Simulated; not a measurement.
# Pt3In, r2SCAN: a self-consistent calculation at fixed positions

Program: an electronic-structure code (development build), plane waves with its own PAW datasets. The cell matches entry 9009698 of the Crystallography Open Database, at 0.975 times its volume per atom.

## Input

Lengths are in Å, energies in eV and positions fractional. Keys for the starting density, mixing and convergence are left out.

```yaml
crystal:
  lattice:
    - [3.954443, 0.0, 0.0]
    - [0.0, 3.954443, 0.0]
    - [0.0, 0.0, 3.954443]
  atoms:
    - { symbol: Pt, position: [0.5, 0.5, 0.0] }
    - { symbol: Pt, position: [0.0, 0.5, 0.5] }
    - { symbol: Pt, position: [0.5, 0.0, 0.5] }
    - { symbol: In, position: [0.0, 0.0, 0.0] }
kpoints:
  mp_grid: { grid: [5, 5, 5], shift: [0.5, 0.5, 0.5] }
magnetization:
  spin_polarized: false
scf:
  occupations: { method: fermi_dirac }
  lower_state_search: "off"
hamiltonian:
  pseudopotentials: { kind: paw }
  xc: r2scan
basis:
  ecutwfc: 500
```

## Result

- Free energy: -43223.9138 eV per cell, -10805.9784 eV per atom (its zero depends on the PAW datasets)
- Energy extrapolated to zero smearing: -43223.8809 eV per cell
- Valence electrons: 67
- k-points at the start of the run: 10
- Spin: not polarised

Electrons near each atom are the smooth valence density's integral over a sphere (radii in Å: Pt 1.40, In 1.40). The spheres may overlap, only waves up to 11 Å⁻¹ are summed, and the values aren't ionic charges.

| Atom | Electrons |
|---|---|
| Pt 1 | 17.17 |
| Pt 2 | 17.17 |
| Pt 3 | 17.17 |
| In 4 | 11.73 |

Long-wave Fourier components of the smooth valence density, as its integral over the cell times exp(-iG·r), in electrons:

| h k l | d, Å | Re | Im |
|---|---|---|---|
| 0 0 1 | 3.954 | -4.11 | 0.00 |
| 0 1 0 | 3.954 | -4.11 | 0.00 |
| 1 0 0 | 3.954 | -4.11 | 0.00 |
| 0 1 1 | 2.796 | -3.09 | 0.00 |
| 0 1 -1 | 2.796 | -3.09 | 0.00 |
| 1 0 1 | 2.796 | -3.09 | 0.00 |
| 1 0 -1 | 2.796 | -3.09 | 0.00 |
| 1 1 0 | 2.796 | -3.09 | 0.00 |
| 1 -1 0 | 2.796 | -3.09 | 0.00 |
| 1 1 1 | 2.283 | 29.3 | 0.00 |
| 1 1 -1 | 2.283 | 29.3 | 0.00 |
| 1 -1 1 | 2.283 | 29.3 | 0.00 |
| 1 -1 -1 | 2.283 | 29.3 | 0.00 |
| 0 0 2 | 1.977 | 23.4 | 0.00 |

This state isn't known to be the ground state.
